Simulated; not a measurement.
# Lu4Si4Au4, PBEsol: a self-consistent calculation at fixed positions

Program: an electronic-structure code (development build), plane waves with its own PAW datasets. The cell is disordered. It was generated, and needn't be a real material.

## Input

Lengths are in Å, energies in eV and positions fractional. Keys for the starting density, mixing and convergence are left out.

```yaml
crystal:
  lattice:
    - [7.362324, 0.17011, -0.163317]
    - [0.969153, 6.073392, -0.016986]
    - [-0.453553, -0.958874, 5.735521]
  atoms:
    - { symbol: Lu, position: [0.285545, 0.186179, 0.83229] }
    - { symbol: Lu, position: [0.944824, 0.214166, 0.182681] }
    - { symbol: Lu, position: [0.80232, 0.749718, 0.230733] }
    - { symbol: Lu, position: [0.464763, 0.158722, 0.348313] }
    - { symbol: Si, position: [0.054355, 0.795164, 0.927953] }
    - { symbol: Si, position: [0.666367, 0.090216, 0.812121] }
    - { symbol: Si, position: [0.122898, 0.488345, 0.532998] }
    - { symbol: Si, position: [0.587458, 0.422646, 0.064899] }
    - { symbol: Au, position: [0.953281, 0.036914, 0.622134] }
    - { symbol: Au, position: [0.271718, 0.779921, 0.410536] }
    - { symbol: Au, position: [0.367217, 0.636413, 0.811619] }
    - { symbol: Au, position: [0.859565, 0.473457, 0.765067] }
kpoints:
  mp_grid: { grid: [3, 3, 3], shift: [0.0, 0.5, 0.5] }
magnetization:
  spin_polarized: false
scf:
  occupations: { method: fermi_dirac }
  lower_state_search: "off"
hamiltonian:
  pseudopotentials: { kind: paw }
  xc: pbesol
basis:
  ecutwfc: 420
```

## Result

- Free energy: -112962.1076 eV per cell, -9413.5090 eV per atom (its zero depends on the PAW datasets)
- Energy extrapolated to zero smearing: -112961.9831 eV per cell
- Valence electrons: 192
- k-points at the start of the run: 14
- Spin: not polarised

Electrons near each atom are the smooth valence density's integral over a sphere (radii in Å: Lu 1.40, Si 1.40, Au 1.40). The spheres may overlap, only waves up to 11 Å⁻¹ are summed, and the values aren't ionic charges.

| Atom | Electrons |
|---|---|
| Lu 1 | 22.99 |
| Lu 2 | 23.01 |
| Lu 3 | 22.93 |
| Lu 4 | 22.85 |
| Si 5 | 3.45 |
| Si 6 | 3.40 |
| Si 7 | 3.53 |
| Si 8 | 3.57 |
| Au 9 | 18.11 |
| Au 10 | 17.86 |
| Au 11 | 18.04 |
| Au 12 | 17.93 |

Long-wave Fourier components of the smooth valence density, as the integral over the cell of the density times exp(-iG·r), in electrons:

| h k l | d, Å | Re | Im |
|---|---|---|---|
| 1 0 0 | 7.226 | 16.1 | -8.37 |
| 0 1 0 | 5.969 | 15.5 | -16.6 |
| 0 0 1 | 5.725 | -4.65 | -3.27 |
| 1 1 0 | 5.029 | -3.93 | -12.0 |
| 1 0 -1 | 4.657 | -22.2 | 6.98 |
| 0 1 -1 | 4.514 | -23.7 | 8.70 |
| 1 0 1 | 4.334 | 31.0 | 7.12 |
| 1 -1 0 | 4.268 | 8.93 | -7.07 |
| 1 1 -1 | 4.189 | -24.5 | -24.9 |
| 0 1 1 | 3.833 | -9.83 | -27.8 |
| 2 0 0 | 3.613 | -4.76 | 72.1 |
| 1 -1 1 | 3.547 | 11.8 | 12.6 |
| 1 1 1 | 3.469 | 0.22 | -1.61 |
| 2 1 0 | 3.346 | 20.3 | -42.6 |

This state isn't known to be the ground state.
